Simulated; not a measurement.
# BaIrDy2O5, LDA: a self-consistent calculation at fixed positions

Program: an electronic-structure code (development build), plane waves with its own PAW datasets. The cell is a known structure type with other elements put in, then strained and with its atoms displaced. It was generated, and needn't be a real material.

## Input

Lengths are in Å, energies in eV and positions fractional. Keys for the starting density, mixing and convergence are left out.

```yaml
crystal:
  lattice:
    - [0.008009, 5.686552, 0.001784]
    - [3.730597, 0.005231, -0.006509]
    - [1.879095, 2.844138, -5.590734]
  atoms:
    - { symbol: Ba, position: [0.005104, 0.008439, 0.009064] }
    - { symbol: Ir, position: [0.455544, 0.470602, 0.052153] }
    - { symbol: Dy, position: [0.745719, 0.196817, 0.589647] }
    - { symbol: Dy, position: [0.350776, 0.842939, 0.387501] }
    - { symbol: O, position: [0.089685, 0.343443, 0.287581] }
    - { symbol: O, position: [0.530714, 0.35813, 0.350023] }
    - { symbol: O, position: [0.839857, 0.598591, 0.758384] }
    - { symbol: O, position: [0.389851, 0.630382, 0.729241] }
    - { symbol: O, position: [0.515705, 0.049783, 0.972066] }
kpoints:
  mp_grid: { grid: [4, 5, 3], shift: [0.5, 0.5, 0.0] }
magnetization:
  spin_polarized: false
scf:
  occupations: { method: fermi_dirac }
  lower_state_search: "off"
hamiltonian:
  pseudopotentials: { kind: paw }
  xc: lda
basis:
  ecutwfc: 420
```

## Result

- Free energy: -41001.0156 eV per cell, -4555.6684 eV per atom (its zero depends on the PAW datasets)
- Energy extrapolated to zero smearing: -41000.2851 eV per cell
- Valence electrons: 97
- k-points at the start of the run: 30
- Spin: not polarised

Electrons near each atom are the smooth valence density's integral over a sphere (radii in Å: Ba 1.40, Ir 1.40, Dy 1.40, O 0.95). The spheres may overlap, only waves up to 11 Å⁻¹ are summed, and the values aren't ionic charges.

| Atom | Electrons |
|---|---|
| Ba 1 | 7.44 |
| Ir 2 | 16.97 |
| Dy 3 | 18.34 |
| Dy 4 | 18.52 |
| O 5 | 5.79 |
| O 6 | 5.76 |
| O 7 | 5.64 |
| O 8 | 5.60 |
| O 9 | 5.95 |

Long-wave Fourier components of the smooth valence density, as its integral over the cell times exp(-iG·r), in electrons:

| h k l | d, Å | Re | Im |
|---|---|---|---|
| 0 0 1 | 5.588 | -6.43 | -4.75 |
| 1 0 0 | 5.070 | -24.4 | -1.04 |
| 1 0 1 | 5.067 | -22.7 | 1.32 |
| 0 1 1 | 3.542 | -7.81 | 0.88 |
| 0 1 0 | 3.535 | -2.76 | -6.82 |
| 1 1 1 | 3.123 | -14.0 | 11.1 |
| 1 0 -1 | 3.117 | 15.9 | -10.6 |
| 1 0 2 | 3.115 | 8.63 | -1.63 |
| 1 -1 0 | 3.115 | -13.7 | 5.18 |
| 2 0 1 | 2.843 | 21.2 | -15.5 |
| 0 0 2 | 2.794 | 7.72 | 1.88 |
| 1 1 2 | 2.729 | 28.1 | -5.31 |
| 1 -1 -1 | 2.725 | 24.6 | 0.07 |
| 1 1 0 | 2.723 | 21.7 | -2.61 |

This state isn't known to be the ground state.
